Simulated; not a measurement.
# CH4, PBE: a self-consistent calculation at fixed positions

Program: an electronic-structure code (development build), plane waves with its own PAW datasets. The system is an isolated atom, molecule or cluster in a periodic box.

## Input

Lengths are in Å, energies in eV and positions fractional. Keys for the starting density, mixing and convergence are left out.

```yaml
crystal:
  lattice:
    - [11.36345, 0.0, 0.0]
    - [0.0, 11.237857, 0.0]
    - [0.0, 0.0, 11.808117]
  atoms:
    - { symbol: C, position: [0.4943174, 0.522479854, 0.481341946], spin: 1.0 }
    - { symbol: H, position: [0.574623862, 0.551232881, 0.446229114], spin: 0.0 }
    - { symbol: H, position: [0.489717326, 0.430751737, 0.475838471], spin: 0.0 }
    - { symbol: H, position: [0.425376138, 0.569248263, 0.431588736], spin: 0.0 }
    - { symbol: H, position: [0.491681924, 0.549019569, 0.568411264], spin: 0.0 }
kpoints:
  mp_grid: { grid: [1, 1, 1], shift: [0.0, 0.0, 0.0] }
magnetization:
  spin_polarized: true
scf:
  occupations: { method: fermi_dirac, width: 0.0684 }
hamiltonian:
  pseudopotentials: { kind: paw }
  xc: pbe
basis:
  ecutwfc: 420
total_charge: 1
```

## Result

- Free energy: -303.5322 eV per cell, -60.7064 eV per atom (its zero depends on the PAW datasets)
- Energy extrapolated to zero smearing: -303.5258 eV per cell
- Valence electrons: 7
- k-points at the start of the run: 1
- Spin: collinear
- Total spin moment of the cell: about 1.0 μB

Electrons near each atom are the smooth valence density's integral over a sphere (radii in Å: C 1.06, H 0.66). The spheres may overlap, only waves up to 11 Å⁻¹ are summed, and the values aren't ionic charges. The spin moments are the program's own, from other spheres that don't overlap.

| Atom | Electrons | Spin moment, μB |
|---|---|---|
| C 1 | 4.49 | 0.11 |
| H 2 | 0.80 | 0.09 |
| H 3 | 0.89 | 0.02 |
| H 4 | 0.70 | 0.12 |
| H 5 | 0.83 | 0.04 |

Long-wave Fourier components of the smooth valence density, as its integral over the cell times exp(-iG·r), in electrons:

| h k l | d, Å | Re | Im |
|---|---|---|---|
| 0 0 1 | 11.808 | -6.60 | -0.77 |
| 1 0 0 | 11.363 | -6.65 | -0.21 |
| 0 1 0 | 11.238 | -6.54 | 0.96 |
| 1 0 1 | 8.188 | 6.28 | 0.90 |
| 1 0 -1 | 8.188 | 6.28 | -0.51 |
| 0 1 1 | 8.140 | 6.29 | -0.17 |
| 0 1 -1 | 8.140 | 6.06 | -1.59 |
| 1 1 0 | 7.990 | 6.27 | -0.70 |
| 1 -1 0 | 7.990 | 6.17 | 1.07 |
| 1 1 1 | 6.618 | -6.02 | -0.02 |
| 1 1 -1 | 6.618 | -5.82 | 1.30 |
| 1 -1 1 | 6.618 | -5.74 | -1.62 |
| 1 -1 -1 | 6.618 | -5.93 | -0.34 |
| 0 0 2 | 5.904 | 5.53 | 1.38 |

This state isn't known to be the ground state.
